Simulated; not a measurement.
# O4Li10Ir2Ni2, PBE +U: a self-consistent calculation at fixed positions

Program: an electronic-structure code (development build), plane waves with its own PAW datasets. The cell is a known structure type with other elements put in, at an estimated volume. It was generated, and needn't be a real material.

## Input

Lengths are in Å, energies in eV and positions fractional. Keys for the starting density, mixing and convergence are left out.

```yaml
crystal:
  lattice:
    - [4.00933872, 4.00933872, 0.0]
    - [4.00933872, -4.00933872, 0.0]
    - [0.0, 0.0, 7.12404778]
  atoms:
    - { symbol: O, position: [0.0, 0.0, 0.2191] }
    - { symbol: O, position: [0.5, 0.5, 0.2191] }
    - { symbol: O, position: [0.0, 0.0, 0.7809] }
    - { symbol: O, position: [0.5, 0.5, 0.7809] }
    - { symbol: Li, position: [0.25, 0.75, 0.2575] }
    - { symbol: Li, position: [0.75, 0.25, 0.2575] }
    - { symbol: Li, position: [0.25, 0.25, 0.2575] }
    - { symbol: Li, position: [0.75, 0.75, 0.2575] }
    - { symbol: Li, position: [0.25, 0.75, 0.7425] }
    - { symbol: Li, position: [0.75, 0.25, 0.7425] }
    - { symbol: Li, position: [0.25, 0.25, 0.7425] }
    - { symbol: Li, position: [0.75, 0.75, 0.7425] }
    - { symbol: Ir, position: [0.0, 0.5, 0.5], spin: 1.0 }
    - { symbol: Ir, position: [0.5, 0.0, 0.5], spin: 1.0 }
    - { symbol: Li, position: [0.0, 0.0, 0.5] }
    - { symbol: Li, position: [0.5, 0.5, 0.5] }
    - { symbol: Ni, position: [0.0, 0.0, 0.0], spin: 2.0 }
    - { symbol: Ni, position: [0.5, 0.5, 0.0], spin: 2.0 }
kpoints:
  mp_grid: { grid: [3, 3, 3], shift: [0.5, 0.5, 0.0] }
magnetization:
  spin_polarized: true
scf:
  occupations: { method: fermi_dirac, width: 0.0327 }
hamiltonian:
  pseudopotentials: { kind: paw }
  xc: pbe
  hubbard:
    projectors: all-electron-ortho-atomic
    sites: [{ species: Ni, l: d, u: 2.14, j: 0.67 }]
total_charge: -2
basis:
  ecutwfc: 420
```

## Result

- Free energy: -39852.5706 eV per cell, -2214.0317 eV per atom (its zero depends on the PAW datasets)
- Energy extrapolated to zero smearing: -39852.5598 eV per cell
- Valence electrons: 126
- k-points at the start of the run: 14 (the crystal's symmetry wasn't imposed)
- Spin: collinear
- Total spin moment of the cell: about 2.0 μB

Electrons near each atom are the smooth valence density's integral over a sphere (radii in Å: O 0.95, Li 1.40, Ir 1.40, Ni 1.38). The spheres may overlap, only waves up to 11 Å⁻¹ are summed, and the values aren't ionic charges. The spin moments are the program's own, from other spheres that don't overlap.

| Atom | Electrons | Spin moment, μB |
|---|---|---|
| O 1 | 5.92 | 0.08 |
| O 2 | 5.92 | 0.08 |
| O 3 | 5.92 | 0.08 |
| O 4 | 5.92 | 0.08 |
| Li 5 | 3.25 | 0.00 |
| Li 6 | 3.25 | 0.00 |
| Li 7 | 3.25 | 0.00 |
| Li 8 | 3.25 | 0.00 |
| Li 9 | 3.25 | 0.00 |
| Li 10 | 3.25 | 0.00 |
| Li 11 | 3.25 | 0.00 |
| Li 12 | 3.25 | 0.00 |
| Ir 13 | 16.01 | 0.32 |
| Ir 14 | 16.01 | 0.32 |
| Li 15 | 3.34 | -0.01 |
| Li 16 | 3.34 | -0.01 |
| Ni 17 | 20.02 | 0.46 |
| Ni 18 | 20.02 | 0.46 |

Long-wave Fourier components of the smooth valence density, as its integral over the cell times exp(-iG·r), in electrons:

| h k l | d, Å | Re | Im |
|---|---|---|---|
| 0 0 1 | 7.124 | 0.88 | 0.00 |
| 1 1 0 | 4.009 | 30.2 | 0.00 |
| 1 -1 0 | 4.009 | 30.2 | 0.00 |
| 0 0 2 | 3.562 | 22.3 | 0.00 |
| 1 1 1 | 3.494 | 51.7 | 0.00 |
| 1 1 -1 | 3.494 | 51.7 | 0.00 |
| 1 -1 1 | 3.494 | 51.7 | 0.00 |
| 1 -1 -1 | 3.494 | 51.7 | 0.00 |
| 0 2 0 | 2.835 | 51.7 | 0.00 |
| 2 0 0 | 2.835 | 51.7 | 0.00 |
| 1 1 2 | 2.663 | -3.85 | 0.00 |
| 1 1 -2 | 2.663 | -3.85 | 0.00 |
| 1 -1 2 | 2.663 | -3.85 | 0.00 |
| 1 -1 -2 | 2.663 | -3.85 | 0.00 |

This state isn't known to be the ground state.
